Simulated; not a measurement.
# GeCe3In, a composed functional: a self-consistent calculation at fixed positions

Program: an electronic-structure code (development build), plane waves with its own PAW datasets. The cell is a known structure type with other elements put in, at an estimated volume. It was generated, and needn't be a real material.

## Input

Lengths are in Å, energies in eV and positions fractional. Keys for the starting density, mixing and convergence are left out.

```yaml
crystal:
  lattice:
    - [5.297652, 0.0, 0.0]
    - [0.0, 5.297652, 0.0]
    - [0.0, 0.0, 5.297652]
  atoms:
    - { symbol: Ge, position: [0.5, 0.5, 0.5] }
    - { symbol: Ce, position: [0.5, 0.5, 0.0] }
    - { symbol: Ce, position: [0.0, 0.5, 0.5] }
    - { symbol: Ce, position: [0.5, 0.0, 0.5] }
    - { symbol: In, position: [0.0, 0.0, 0.0] }
kpoints:
  mp_grid: { grid: [4, 4, 4], shift: [0.0, 0.0, 0.0] }
magnetization:
  spin_polarized: false
scf:
  occupations: { method: cold, width: 0.1068 }
  lower_state_search: standard
hamiltonian:
  pseudopotentials: { kind: paw }
  xc: { exchange: r2scan, correlation: pbesol }
basis:
  ecutwfc: 500
```

## Result

- Free energy: -29728.9856 eV per cell, -5945.7971 eV per atom (its zero depends on the PAW datasets)
- Energy extrapolated to zero smearing: -29728.9767 eV per cell
- Valence electrons: 63
- k-points at the start of the run: 10
- Spin: not polarised

Electrons near each atom are the smooth valence density's integral over a sphere (radii in Å: Ge 1.40, Ce 1.40, In 1.40). The spheres may overlap, only waves up to 11 Å⁻¹ are summed, and the values aren't ionic charges.

| Atom | Electrons |
|---|---|
| Ge 1 | 13.87 |
| Ce 2 | 9.40 |
| Ce 3 | 9.40 |
| Ce 4 | 9.40 |
| In 5 | 11.39 |

Long-wave Fourier components of the smooth valence density, as its integral over the cell times exp(-iG·r), in electrons:

| h k l | d, Å | Re | Im |
|---|---|---|---|
| 0 0 1 | 5.298 | -10.1 | 0.00 |
| 0 1 0 | 5.298 | -10.1 | 0.00 |
| 1 0 0 | 5.298 | -10.1 | 0.00 |
| 0 1 1 | 3.746 | 13.9 | 0.00 |
| 0 1 -1 | 3.746 | 13.9 | 0.00 |
| 1 0 1 | 3.746 | 13.9 | 0.00 |
| 1 0 -1 | 3.746 | 13.9 | 0.00 |
| 1 1 0 | 3.746 | 13.9 | 0.00 |
| 1 -1 0 | 3.746 | 13.9 | 0.00 |
| 1 1 1 | 3.059 | 11.7 | 0.00 |
| 1 1 -1 | 3.059 | 11.7 | 0.00 |
| 1 -1 1 | 3.059 | 11.7 | 0.00 |
| 1 -1 -1 | 3.059 | 11.7 | 0.00 |
| 0 0 2 | 2.649 | 26.2 | 0.00 |

This state isn't known to be the ground state.
